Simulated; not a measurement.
# Si2, r2SCAN: a self-consistent calculation at fixed positions

Program: an electronic-structure code (development build), plane waves with its own PAW datasets. The cell is a known structure type with other elements put in, at an estimated volume. It was generated, and needn't be a real material.

## Input

Lengths are in Å, energies in eV and positions fractional. Keys for the starting density, mixing and convergence are left out.

```yaml
crystal:
  lattice:
    - [0.0, 2.660153, 2.660153]
    - [2.660153, 0.0, 2.660153]
    - [2.660153, 2.660153, 0.0]
  atoms:
    - { symbol: Si, position: [0.0, 0.0, 0.0] }
    - { symbol: Si, position: [0.25, 0.25, 0.25] }
kpoints:
  mp_grid: { grid: [6, 6, 6], shift: [0.0, 0.0, 0.0] }
magnetization:
  spin_polarized: false
scf:
  occupations: { method: gaussian, width: 0.0356 }
  lower_state_search: "off"
hamiltonian:
  pseudopotentials: { kind: paw }
  xc: r2scan
basis:
  ecutwfc: 500
```

## Result

- Free energy: -1278.0490 eV per cell, -639.0245 eV per atom (its zero depends on the PAW datasets)
- Energy extrapolated to zero smearing: -1278.0490 eV per cell
- Valence electrons: 8
- k-points at the start of the run: 16
- Spin: not polarised

Electrons near each atom are the smooth valence density's integral over a sphere (radii in Å: Si 1.40). The spheres may overlap, only waves up to 11 Å⁻¹ are summed, and the values aren't ionic charges.

| Atom | Electrons |
|---|---|
| Si 1 | 3.73 |
| Si 2 | 3.73 |

Long-wave Fourier components of the smooth valence density, as its integral over the cell times exp(-iG·r), in electrons:

| h k l | d, Å | Re | Im |
|---|---|---|---|
| 0 0 1 | 3.072 | 1.20 | -1.20 |
| 0 1 0 | 3.072 | 1.20 | -1.20 |
| 1 0 0 | 3.072 | 1.20 | -1.20 |
| 1 1 1 | 3.072 | 1.20 | 1.20 |
| 0 1 -1 | 1.881 | -0.14 | 0.00 |
| 1 0 -1 | 1.881 | -0.14 | 0.00 |
| 1 1 2 | 1.881 | -0.14 | 0.00 |
| 1 2 1 | 1.881 | -0.14 | 0.00 |
| 1 -1 0 | 1.881 | -0.14 | 0.00 |
| 2 1 1 | 1.881 | -0.14 | 0.00 |
| 0 1 2 | 1.604 | -0.27 | -0.27 |
| 0 2 1 | 1.604 | -0.27 | -0.27 |
| 1 0 2 | 1.604 | -0.27 | -0.27 |
| 1 1 -1 | 1.604 | -0.27 | 0.27 |

This state isn't known to be the ground state.
